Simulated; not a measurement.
# PbSr3O, PBE: a self-consistent calculation at fixed positions

Program: an electronic-structure code (development build), plane waves with its own PAW datasets. The cell is strained, with displaced atoms. It was generated, and needn't be a real material.

## Input

Lengths are in Å, energies in eV and positions fractional. Keys for the starting density, mixing and convergence are left out.

```yaml
crystal:
  lattice:
    - [5.294, 0.027557, 0.084968]
    - [0.027557, 5.329731, 0.068063]
    - [0.084968, 0.068063, 5.264188]
  atoms:
    - { symbol: Pb, position: [0.482167, 0.563656, 0.526607] }
    - { symbol: Sr, position: [0.489404, 0.016448, 0.015474] }
    - { symbol: Sr, position: [0.002803, 0.489753, 0.983633] }
    - { symbol: Sr, position: [0.003931, 0.968318, 0.428055] }
    - { symbol: O, position: [0.987127, 0.994568, 0.019376] }
kpoints:
  mp_grid: { grid: [4, 4, 4], shift: [0.0, 0.0, 0.0] }
magnetization:
  spin_polarized: false
scf:
  occupations: { method: tetrahedron }
  lower_state_search: "off"
hamiltonian:
  pseudopotentials: { kind: paw }
  xc: pbe
basis:
  ecutwfc: 420
```

## Result

- Free energy: -23110.5034 eV per cell, -4622.1007 eV per atom (its zero depends on the PAW datasets)
- Valence electrons: 50
- k-points at the start of the run: 36
- Spin: not polarised

Electrons near each atom are the smooth valence density's integral over a sphere (radii in Å: Pb 1.40, Sr 1.40, O 0.95). The spheres may overlap, only waves up to 11 Å⁻¹ are summed, and the values aren't ionic charges.

| Atom | Electrons |
|---|---|
| Pb 1 | 12.11 |
| Sr 2 | 8.04 |
| Sr 3 | 8.04 |
| Sr 4 | 8.22 |
| O 5 | 5.63 |

Long-wave Fourier components of the smooth valence density, as the integral over the cell of the density times exp(-iG·r), in electrons:

| h k l | d, Å | Re | Im |
|---|---|---|---|
| 0 1 0 | 5.328 | 2.31 | 4.89 |
| 1 0 0 | 5.292 | 1.65 | -1.62 |
| 0 0 1 | 5.261 | 2.29 | -1.99 |
| 0 1 1 | 3.792 | 8.31 | -11.1 |
| 1 0 1 | 3.792 | 9.11 | -2.49 |
| 1 1 0 | 3.773 | 8.19 | -1.09 |
| 1 -1 0 | 3.736 | 7.38 | 2.96 |
| 0 1 -1 | 3.697 | 8.35 | 0.33 |
| 1 0 -1 | 3.673 | 8.64 | 4.56 |
| 1 1 1 | 3.127 | -15.8 | 0.46 |
| 1 -1 1 | 3.053 | -16.5 | -4.43 |
| 1 -1 -1 | 3.039 | -14.1 | -1.38 |
| 1 1 -1 | 3.008 | -16.6 | 3.23 |
| 0 2 0 | 2.664 | 20.3 | -3.09 |

This state isn't known to be the ground state.
